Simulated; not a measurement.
# I4GaNb, PBE0: a self-consistent calculation at fixed positions

Program: an electronic-structure code (development build), plane waves with its own PAW datasets. The cell is a known structure type with other elements put in, at an estimated volume. It was generated, and needn't be a real material.

## Input

Lengths are in Å, energies in eV and positions fractional. Keys for the starting density, mixing and convergence are left out.

```yaml
crystal:
  lattice:
    - [0.0, 6.134254, 0.0]
    - [6.134254, 0.0, 0.0]
    - [3.067127, 3.067127, -5.759442]
  atoms:
    - { symbol: I, position: [0.63705, 0.62495, 0.24778] }
    - { symbol: I, position: [0.37505, 0.88483, 0.75222] }
    - { symbol: I, position: [0.11517, 0.12727, 0.24778] }
    - { symbol: I, position: [0.87273, 0.36295, 0.75222] }
    - { symbol: Ga, position: [0.75, 0.25, 0.5] }
    - { symbol: Nb, position: [0.5, 0.5, 0.0] }
kpoints:
  mp_grid: { grid: [2, 2, 2], shift: [0, 0, 0] }
magnetization:
  spin_polarized: false
scf:
  occupations: { method: fermi_dirac }
hamiltonian:
  pseudopotentials: { kind: paw }
  xc: pbe0
basis:
  ecutwfc: 420
```

## Result

The hybrid ran on the mesh above. Its free energy and density were then corrected to a 4×4×3 mesh, by adding the change that a PBE run showed between the two meshes.

- Free energy: -38403.3365 eV per cell, -6400.5561 eV per atom (its zero depends on the PAW datasets)
- Valence electrons: 94
- k-points at the start of the run: 4
- Spin: not polarised

Electrons near each atom are the smooth valence density's integral over a sphere (radii in Å: I 1.40, Ga 1.40, Nb 1.40). The spheres may overlap, only waves up to 11 Å⁻¹ are summed, and the values aren't ionic charges.

| Atom | Electrons |
|---|---|
| I 1 | 15.21 |
| I 2 | 15.21 |
| I 3 | 15.21 |
| I 4 | 15.21 |
| Ga 5 | 12.17 |
| Nb 6 | 11.45 |

Long-wave Fourier components of the smooth valence density, as its integral over the cell times exp(-iG·r), in electrons:

| h k l | d, Å | Re | Im |
|---|---|---|---|
| 0 1 0 | 5.414 | -9.11 | -12.8 |
| 0 1 1 | 5.414 | -9.11 | 12.8 |
| 1 0 0 | 5.414 | -9.11 | 12.8 |
| 1 0 1 | 5.414 | -9.11 | -12.8 |
| 1 1 1 | 4.338 | -1.37 | 0.00 |
| 1 -1 0 | 4.338 | -1.37 | 0.00 |
| 1 1 0 | 3.465 | 17.6 | -45.2 |
| 1 -1 1 | 3.465 | 17.6 | -45.2 |
| 1 -1 -1 | 3.465 | 17.6 | 45.2 |
| 1 1 2 | 3.465 | 17.6 | 45.2 |
| 0 1 -1 | 3.255 | -8.26 | 8.15 |
| 1 0 -1 | 3.255 | -8.26 | -8.15 |
| 0 1 2 | 3.255 | -8.26 | -8.15 |
| 1 0 2 | 3.255 | -8.26 | 8.15 |

This state isn't known to be the ground state.
